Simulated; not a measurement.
# O6Se2Cs6N2, r2SCAN: a self-consistent calculation at fixed positions

Program: an electronic-structure code (development build), plane waves with its own PAW datasets. The cell is a known structure type with other elements put in, at an estimated volume. It was generated, and needn't be a real material.

## Input

Lengths are in Å, energies in eV and positions fractional. Keys for the starting density, mixing and convergence are left out.

```yaml
crystal:
  lattice:
    - [5.017819, 2.89704, 4.495602]
    - [-5.017819, 2.89704, 4.495602]
    - [0.0, -5.79408, 4.495602]
  atoms:
    - { symbol: O, position: [0.1848, 0.1373, 0.8483] }
    - { symbol: O, position: [0.8483, 0.1848, 0.1373] }
    - { symbol: O, position: [0.1373, 0.8483, 0.1848] }
    - { symbol: O, position: [0.3483, 0.6373, 0.6848] }
    - { symbol: O, position: [0.6373, 0.6848, 0.3483] }
    - { symbol: O, position: [0.6848, 0.3483, 0.6373] }
    - { symbol: Se, position: [0.0, 0.0, 0.0] }
    - { symbol: Se, position: [0.5, 0.5, 0.5] }
    - { symbol: Cs, position: [0.9859, 0.8343, 0.5198] }
    - { symbol: Cs, position: [0.5198, 0.9859, 0.8343] }
    - { symbol: Cs, position: [0.8343, 0.5198, 0.9859] }
    - { symbol: Cs, position: [0.0198, 0.3343, 0.4859] }
    - { symbol: Cs, position: [0.3343, 0.4859, 0.0198] }
    - { symbol: Cs, position: [0.4859, 0.0198, 0.3343] }
    - { symbol: "N", position: [0.8523, 0.8523, 0.8523] }
    - { symbol: "N", position: [0.3523, 0.3523, 0.3523] }
kpoints:
  mp_grid: { grid: [3, 3, 3], shift: [0.5, 0.5, 0.5] }
magnetization:
  spin_polarized: false
scf:
  occupations: { method: gaussian, width: 0.066 }
  lower_state_search: "off"
hamiltonian:
  pseudopotentials: { kind: paw }
  xc: r2scan
basis:
  ecutwfc: 500
```

## Result

- Free energy: -49244.0662 eV per cell, -3077.7541 eV per atom (its zero depends on the PAW datasets)
- Energy extrapolated to zero smearing: -49244.0662 eV per cell
- Valence electrons: 132
- k-points at the start of the run: 6
- Spin: not polarised

Electrons near each atom are the smooth valence density's integral over a sphere (radii in Å: O 0.95, Se 1.40, Cs 1.40, N 1.02). The spheres may overlap, only waves up to 11 Å⁻¹ are summed, and the values aren't ionic charges.

| Atom | Electrons |
|---|---|
| O 1 | 5.51 |
| O 2 | 5.51 |
| O 3 | 5.51 |
| O 4 | 5.51 |
| O 5 | 5.51 |
| O 6 | 5.51 |
| Se 7 | 15.18 |
| Se 8 | 15.18 |
| Cs 9 | 6.75 |
| Cs 10 | 6.75 |
| Cs 11 | 6.75 |
| Cs 12 | 6.75 |
| Cs 13 | 6.75 |
| Cs 14 | 6.75 |
| N 15 | 4.67 |
| N 16 | 4.67 |

Long-wave Fourier components of the smooth valence density, as its integral over the cell times exp(-iG·r), in electrons:

| h k l | d, Å | Re | Im |
|---|---|---|---|
| 1 1 0 | 5.328 | 27.6 | -0.69 |
| 0 1 1 | 5.328 | 27.6 | -0.69 |
| 1 0 1 | 5.328 | 27.6 | -0.69 |
| 0 1 -1 | 5.018 | 28.7 | 0.00 |
| 1 0 -1 | 5.018 | 28.7 | 0.00 |
| 1 -1 0 | 5.018 | 28.7 | 0.00 |
| 0 2 0 | 3.653 | 21.8 | 6.72 |
| 0 0 2 | 3.653 | 21.8 | 6.72 |
| 2 0 0 | 3.653 | 21.8 | 6.72 |
| 1 2 0 | 3.348 | -12.9 | 4.07 |
| 2 1 0 | 3.348 | 12.9 | -4.07 |
| 0 1 2 | 3.348 | -12.9 | 4.07 |
| 0 2 1 | 3.348 | 12.9 | -4.07 |
| 1 0 2 | 3.348 | 12.9 | -4.07 |

This state isn't known to be the ground state.
